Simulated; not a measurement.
# F6HPd, PBE: a self-consistent calculation at fixed positions

Program: an electronic-structure code (development build), plane waves with its own PAW datasets. The cell is a known structure type with other elements put in, at an estimated volume. It was generated, and needn't be a real material.

## Input

Lengths are in Å, energies in eV and positions fractional. Keys for the starting density, mixing and convergence are left out.

```yaml
crystal:
  lattice:
    - [4.717294, 0.0, 0.0]
    - [-2.358647, 4.085298, 0.0]
    - [-2.358647, 1.361766, 4.454194]
  atoms:
    - { symbol: F, position: [0.25, 0.083, 0.751] }
    - { symbol: F, position: [0.917, 0.416, 0.751] }
    - { symbol: F, position: [0.584, 0.75, 0.751] }
    - { symbol: F, position: [0.75, 0.917, 0.249] }
    - { symbol: F, position: [0.083, 0.584, 0.249] }
    - { symbol: F, position: [0.416, 0.25, 0.249] }
    - { symbol: H, position: [0.5, 0.5, 0.5] }
    - { symbol: Pd, position: [0.0, 0.0, 0.0] }
kpoints:
  mp_grid: { grid: [5, 5, 4], shift: [0.0, 0.0, 0.5] }
magnetization:
  spin_polarized: false
scf:
  occupations: { method: gaussian, width: 0.1866 }
  lower_state_search: "off"
hamiltonian:
  pseudopotentials: { kind: paw }
  xc: pbe
basis:
  ecutwfc: 420
```

## Result

- Free energy: -11828.7671 eV per cell, -1478.5959 eV per atom (its zero depends on the PAW datasets)
- Energy extrapolated to zero smearing: -11828.7104 eV per cell
- Valence electrons: 61
- k-points at the start of the run: 50
- Spin: not polarised

Electrons near each atom are the smooth valence density's integral over a sphere (radii in Å: F 0.96, H 0.66, Pd 1.40). The spheres may overlap, only waves up to 11 Å⁻¹ are summed, and the values aren't ionic charges.

| Atom | Electrons |
|---|---|
| F 1 | 6.60 |
| F 2 | 6.60 |
| F 3 | 6.60 |
| F 4 | 6.60 |
| F 5 | 6.60 |
| F 6 | 6.60 |
| H 7 | 0.25 |
| Pd 8 | 17.96 |

Long-wave Fourier components of the smooth valence density, as its integral over the cell times exp(-iG·r), in electrons:

| h k l | d, Å | Re | Im |
|---|---|---|---|
| 0 0 1 | 4.454 | 13.8 | 0.00 |
| 0 1 0 | 3.907 | 12.8 | 0.00 |
| 1 0 0 | 3.907 | 12.8 | 0.00 |
| 1 -1 -1 | 3.907 | 12.8 | 0.00 |
| 0 1 1 | 3.485 | 12.8 | 0.00 |
| 1 0 -1 | 3.485 | 12.8 | 0.00 |
| 1 -1 0 | 3.485 | 12.8 | 0.00 |
| 0 1 -1 | 2.586 | 10.1 | 0.00 |
| 1 0 1 | 2.586 | 10.1 | 0.00 |
| 1 -1 -2 | 2.586 | 10.1 | 0.00 |
| 1 1 0 | 2.359 | -4.46 | 0.00 |
| 1 -2 -1 | 2.359 | -4.46 | 0.00 |
| 2 -1 -1 | 2.359 | -4.46 | 0.00 |
| 0 1 2 | 2.236 | 8.28 | 0.00 |

This state isn't known to be the ground state.
